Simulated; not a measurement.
# SnSbNi, PBE0: a self-consistent calculation at fixed positions

Program: an electronic-structure code (development build), plane waves with its own PAW datasets. The cell is a known structure type with other elements put in, then strained and with its atoms displaced. It was generated, and needn't be a real material.

## Input

Lengths are in Å, energies in eV and positions fractional. Keys for the starting density, mixing and convergence are left out.

```yaml
crystal:
  lattice:
    - [0.030521, 3.118952, 3.13795]
    - [3.143335, 0.029035, 3.139436]
    - [3.174103, 3.151206, -0.001733]
  atoms:
    - { symbol: Sn, position: [0.495472, 0.510204, 0.49005] }
    - { symbol: Sb, position: [0.991, 0.011494, 0.985964] }
    - { symbol: Ni, position: [0.238403, 0.255283, 0.256257] }
kpoints:
  mp_grid: { grid: [3, 3, 3], shift: [0, 0, 0] }
magnetization:
  spin_polarized: false
scf:
  occupations: { method: cold, width: 0.0186 }
hamiltonian:
  pseudopotentials: { kind: paw }
  xc: pbe0
basis:
  ecutwfc: 420
```

## Result

The hybrid ran on the mesh above. Its free energy and density were then corrected to a 5×5×5 mesh, by adding the change that a PBE run showed between the two meshes.

- Free energy: -18353.5814 eV per cell, -6117.8605 eV per atom (its zero depends on the PAW datasets)
- Valence electrons: 47
- k-points at the start of the run: 14
- Spin: not polarised

Electrons near each atom are the smooth valence density's integral over a sphere (radii in Å: Sn 1.40, Sb 1.40, Ni 1.38). The spheres may overlap, only waves up to 11 Å⁻¹ are summed, and the values aren't ionic charges.

| Atom | Electrons |
|---|---|
| Sn 1 | 12.26 |
| Sb 2 | 13.12 |
| Ni 3 | 17.82 |

Long-wave Fourier components of the smooth valence density, as its integral over the cell times exp(-iG·r), in electrons:

| h k l | d, Å | Re | Im |
|---|---|---|---|
| 0 0 1 | 3.644 | 0.17 | -14.6 |
| 1 1 1 | 3.642 | 0.76 | 15.4 |
| 0 1 0 | 3.597 | 0.29 | -15.0 |
| 1 0 0 | 3.595 | 1.85 | -14.5 |
| 0 1 1 | 3.143 | 3.69 | 1.15 |
| 1 1 0 | 3.140 | 3.62 | -1.00 |
| 1 0 1 | 3.120 | 3.47 | 1.62 |
| 1 1 2 | 2.236 | 24.0 | 1.15 |
| 1 0 -1 | 2.221 | 23.9 | 0.88 |
| 1 2 1 | 2.221 | 23.9 | -0.60 |
| 0 1 -1 | 2.214 | 23.7 | -1.72 |
| 2 1 1 | 2.212 | 23.8 | 2.00 |
| 1 -1 0 | 2.193 | 23.5 | 2.57 |
| 0 1 2 | 1.904 | 1.73 | 10.2 |

This state isn't known to be the ground state.
